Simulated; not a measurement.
# Ge4O2N4, r2SCAN: a self-consistent calculation at fixed positions

Program: an electronic-structure code (development build), plane waves with its own PAW datasets. The cell is a known structure type with other elements put in, at an estimated volume. It was generated, and needn't be a real material.

## Input

Lengths are in Å, energies in eV and positions fractional. Keys for the starting density, mixing and convergence are left out.

```yaml
crystal:
  lattice:
    - [4.58077, 2.822364, 0.0]
    - [4.58077, -2.822364, 0.0]
    - [0.0, 0.0, -4.97712]
  atoms:
    - { symbol: Ge, position: [0.3305, 0.0281, 0.7202], spin: 0.1 }
    - { symbol: Ge, position: [0.6695, 0.9719, 0.2202], spin: 0.1 }
    - { symbol: Ge, position: [0.9719, 0.6695, 0.7202], spin: 0.1 }
    - { symbol: Ge, position: [0.0281, 0.3305, 0.2202], spin: 0.1 }
    - { symbol: O, position: [0.218, 0.782, 0.77], spin: 0.1 }
    - { symbol: O, position: [0.782, 0.218, 0.27], spin: 0.1 }
    - { symbol: "N", position: [0.3449, 0.0869, 0.3638], spin: 0.1 }
    - { symbol: "N", position: [0.6551, 0.9131, 0.8638], spin: 0.1 }
    - { symbol: "N", position: [0.9131, 0.6551, 0.3638], spin: 0.1 }
    - { symbol: "N", position: [0.0869, 0.3449, 0.8638], spin: 0.1 }
kpoints:
  mp_grid: { grid: [4, 4, 4], shift: [0.5, 0.5, 0.0] }
magnetization:
  spin_polarized: true
scf:
  occupations: { method: fermi_dirac, width: 0.0838 }
hamiltonian:
  pseudopotentials: { kind: paw }
  xc: r2scan
basis:
  ecutwfc: 500
total_charge: -1.0
```

## Result

- Free energy: -19876.2253 eV per cell, -1987.6225 eV per atom (its zero depends on the PAW datasets)
- Energy extrapolated to zero smearing: -19876.1966 eV per cell
- Valence electrons: 89
- k-points at the start of the run: 18
- Spin: collinear, with every site's spin moment under 0.01 μB

Electrons near each atom are the smooth valence density's integral over a sphere (radii in Å: Ge 1.40, O 0.95, N 1.02). The spheres may overlap, only waves up to 11 Å⁻¹ are summed, and the values aren't ionic charges.

| Atom | Electrons |
|---|---|
| Ge 1 | 15.26 |
| Ge 2 | 15.26 |
| Ge 3 | 15.26 |
| Ge 4 | 15.26 |
| O 5 | 5.99 |
| O 6 | 5.99 |
| N 7 | 5.43 |
| N 8 | 5.43 |
| N 9 | 5.43 |
| N 10 | 5.43 |

Long-wave Fourier components of the smooth valence density, as its integral over the cell times exp(-iG·r), in electrons:

| h k l | d, Å | Re | Im |
|---|---|---|---|
| 0 1 0 | 4.806 | 16.3 | 0.00 |
| 1 0 0 | 4.806 | 16.3 | 0.00 |
| 1 1 0 | 4.581 | -33.8 | 0.00 |
| 0 1 1 | 3.457 | -21.7 | -3.04 |
| 0 1 -1 | 3.457 | 21.7 | -3.04 |
| 1 0 1 | 3.457 | 21.7 | 3.04 |
| 1 0 -1 | 3.457 | -21.7 | 3.04 |
| 1 -1 0 | 2.822 | -20.7 | 0.00 |
| 1 2 0 | 2.686 | -23.9 | 0.00 |
| 2 1 0 | 2.686 | -23.9 | 0.00 |
| 0 0 2 | 2.489 | -41.3 | 1.48 |
| 1 -1 1 | 2.455 | 25.7 | 13.5 |
| 1 -1 -1 | 2.455 | -25.7 | 13.5 |
| 0 2 0 | 2.403 | 0.26 | 0.00 |

This state isn't known to be the ground state.
